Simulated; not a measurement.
# As2C6N6, a composed functional: a self-consistent calculation at fixed positions

Program: an electronic-structure code (development build), plane waves with its own PAW datasets. The cell is strained, with displaced atoms. It was generated, and needn't be a real material.

## Input

Lengths are in Å, energies in eV and positions fractional. Keys for the starting density, mixing and convergence are left out.

```yaml
crystal:
  lattice:
    - [4.62726, 3.444383, -0.000566]
    - [4.64509, -3.46813, -0.003967]
    - [1.752412, -0.008789, -8.831912]
  atoms:
    - { symbol: As, position: [0.290553, 0.288522, 0.741337] }
    - { symbol: As, position: [0.708134, 0.707063, 0.263351] }
    - { symbol: C, position: [0.438166, 0.020619, 0.638133] }
    - { symbol: C, position: [0.982087, 0.563605, 0.363169] }
    - { symbol: "N", position: [0.37726, 0.993131, 0.052789] }
    - { symbol: "N", position: [0.01154, 0.622695, 0.952287] }
    - { symbol: C, position: [0.992363, 0.236172, 0.745246] }
    - { symbol: C, position: [0.764476, 0.009509, 0.256992] }
    - { symbol: "N", position: [0.796058, 0.222272, 0.753781] }
    - { symbol: "N", position: [0.776926, 0.205734, 0.242364] }
    - { symbol: "N", position: [0.514487, 0.858289, 0.558714] }
    - { symbol: "N", position: [0.139067, 0.483418, 0.444164] }
    - { symbol: C, position: [0.351185, 0.076633, 0.92755] }
    - { symbol: C, position: [0.918641, 0.653798, 0.070169] }
kpoints:
  mp_grid: { grid: [4, 3, 2], shift: [0.5, 0.5, 0.0] }
magnetization:
  spin_polarized: false
scf:
  occupations: { method: fermi_dirac }
  lower_state_search: "off"
hamiltonian:
  pseudopotentials: { kind: paw }
  xc:
    exchange: { pbe: { weight: 1.0, kappa: 1.018, mu: 0.1933 } }
    correlation: pbesol
basis:
  ecutwfc: 420
```

## Result

- Free energy: -13501.4124 eV per cell, -964.3866 eV per atom (its zero depends on the PAW datasets)
- Energy extrapolated to zero smearing: -13501.4124 eV per cell
- Valence electrons: 84
- k-points at the start of the run: 12
- Spin: not polarised

Electrons near each atom are the smooth valence density's integral over a sphere (radii in Å: As 1.40, C 1.06, N 1.02). The spheres may overlap, only waves up to 11 Å⁻¹ are summed, and the values aren't ionic charges.

| Atom | Electrons |
|---|---|
| As 1 | 14.68 |
| As 2 | 14.56 |
| C 3 | 4.55 |
| C 4 | 4.61 |
| N 5 | 5.21 |
| N 6 | 5.33 |
| C 7 | 4.83 |
| C 8 | 4.80 |
| N 9 | 5.27 |
| N 10 | 5.28 |
| N 11 | 5.10 |
| N 12 | 5.15 |
| C 13 | 4.64 |
| C 14 | 4.78 |

Long-wave Fourier components of the smooth valence density, as its integral over the cell times exp(-iG·r), in electrons:

| h k l | d, Å | Re | Im |
|---|---|---|---|
| 0 0 1 | 8.831 | 0.15 | 0.04 |
| 0 1 0 | 5.516 | -0.06 | -3.87 |
| 1 0 0 | 5.490 | -0.17 | 3.67 |
| 0 1 1 | 4.951 | 31.6 | 4.02 |
| 1 0 1 | 4.928 | 31.5 | -4.28 |
| 1 1 0 | 4.547 | -34.7 | -0.30 |
| 0 1 -1 | 4.447 | -23.1 | -3.24 |
| 1 0 -1 | 4.436 | -23.3 | 2.28 |
| 0 0 2 | 4.415 | -22.3 | 0.32 |
| 1 1 1 | 4.408 | -1.74 | 0.05 |
| 1 1 -1 | 3.755 | 3.29 | 0.52 |
| 0 1 2 | 3.667 | -0.13 | 5.17 |
| 1 0 2 | 3.656 | 0.65 | -5.08 |
| 1 1 2 | 3.531 | -4.86 | 0.00 |

This state isn't known to be the ground state.
